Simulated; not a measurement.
# Na2Ba4Re2O12, PBE: a self-consistent calculation at fixed positions

Program: an electronic-structure code (development build), plane waves with its own PAW datasets. The cell is a slab in vacuum. It was generated, and needn't be a real material.

## Input

Lengths are in Å, energies in eV and positions fractional. Keys for the starting density, mixing and convergence are left out.

```yaml
crystal:
  lattice:
    - [5.777253, 0.0, 0.0]
    - [-0.032159, 8.220524, 0.0]
    - [0.0, 0.0, 20.69598758]
  atoms:
    - { symbol: Na, position: [0.887524, 0.388048, 0.3885668] }
    - { symbol: Na, position: [0.405578, 0.888437, 0.52729168] }
    - { symbol: Ba, position: [0.380856, 0.128504, 0.3922681] }
    - { symbol: Ba, position: [0.891923, 0.634847, 0.53102328] }
    - { symbol: Ba, position: [0.402058, 0.626437, 0.39330348] }
    - { symbol: Ba, position: [0.906759, 0.142801, 0.53158979] }
    - { symbol: Re, position: [0.892187, 0.886914, 0.39146251] }
    - { symbol: Re, position: [0.391713, 0.384686, 0.52982375] }
    - { symbol: O, position: [0.61732, 0.386541, 0.4668807] }
    - { symbol: O, position: [0.124476, 0.881322, 0.6114332] }
    - { symbol: O, position: [0.879988, 0.124466, 0.39252905] }
    - { symbol: O, position: [0.391645, 0.616284, 0.53181539] }
    - { symbol: O, position: [0.657457, 0.899503, 0.45610763] }
    - { symbol: O, position: [0.167921, 0.384948, 0.59234169] }
    - { symbol: O, position: [0.892202, 0.661878, 0.39041534] }
    - { symbol: O, position: [0.395486, 0.161415, 0.53240295] }
    - { symbol: O, position: [0.106641, 0.887351, 0.45316141] }
    - { symbol: O, position: [0.627384, 0.397077, 0.59168595] }
    - { symbol: O, position: [0.152251, 0.391022, 0.47180846] }
    - { symbol: O, position: [0.677558, 0.887621, 0.60832031] }
kpoints:
  mp_grid: { grid: [3, 3, 1], shift: [0.5, 0.0, 0.0] }
magnetization:
  spin_polarized: false
scf:
  occupations: { method: fermi_dirac }
hamiltonian:
  pseudopotentials: { kind: paw }
  xc: pbe
basis:
  ecutwfc: 420
efield:
  axis: 3
  dipole_correction: true
```

## Result

- Free energy: -55315.1244 eV per cell, -2765.7562 eV per atom (its zero depends on the PAW datasets)
- Energy extrapolated to zero smearing: -55314.8157 eV per cell
- Valence electrons: 160
- k-points at the start of the run: 5
- Spin: not polarised

Electrons near each atom are the smooth valence density's integral over a sphere (radii in Å: Na 1.40, Ba 1.40, Re 1.40, O 0.95). The spheres may overlap, only waves up to 11 Å⁻¹ are summed, and the values aren't ionic charges.

| Atom | Electrons |
|---|---|
| Na 1 | 8.56 |
| Na 2 | 8.71 |
| Ba 3 | 7.36 |
| Ba 4 | 7.36 |
| Ba 5 | 7.36 |
| Ba 6 | 7.36 |
| Re 7 | 14.56 |
| Re 8 | 15.43 |
| O 9 | 5.78 |
| O 10 | 5.22 |
| O 11 | 5.65 |
| O 12 | 5.68 |
| O 13 | 5.66 |
| O 14 | 5.65 |
| O 15 | 5.71 |
| O 16 | 5.73 |
| O 17 | 5.75 |
| O 18 | 5.61 |
| O 19 | 5.79 |
| O 20 | 5.23 |

Long-wave Fourier components of the smooth valence density, as its integral over the cell times exp(-iG·r), in electrons:

| h k l | d, Å | Re | Im |
|---|---|---|---|
| 0 0 1 | 20.696 | -139 | -15.4 |
| 0 0 2 | 10.348 | 87.0 | 19.8 |
| 0 1 0 | 8.220 | -0.35 | -0.46 |
| 0 1 1 | 7.640 | 5.45 | -2.28 |
| 0 1 -1 | 7.640 | -1.20 | 6.45 |
| 0 0 3 | 6.899 | -28.4 | -10.5 |
| 0 1 2 | 6.437 | -11.8 | 1.89 |
| 0 1 -2 | 6.437 | -0.29 | -13.2 |
| 1 0 0 | 5.777 | 0.57 | 1.37 |
| 1 0 1 | 5.564 | 12.3 | -9.77 |
| 1 0 -1 | 5.564 | -6.86 | 12.3 |
| 0 1 3 | 5.284 | 16.2 | -0.62 |
| 0 1 -3 | 5.284 | 2.12 | 17.6 |
| 0 0 4 | 5.174 | -13.4 | -6.78 |

This state isn't known to be the ground state.
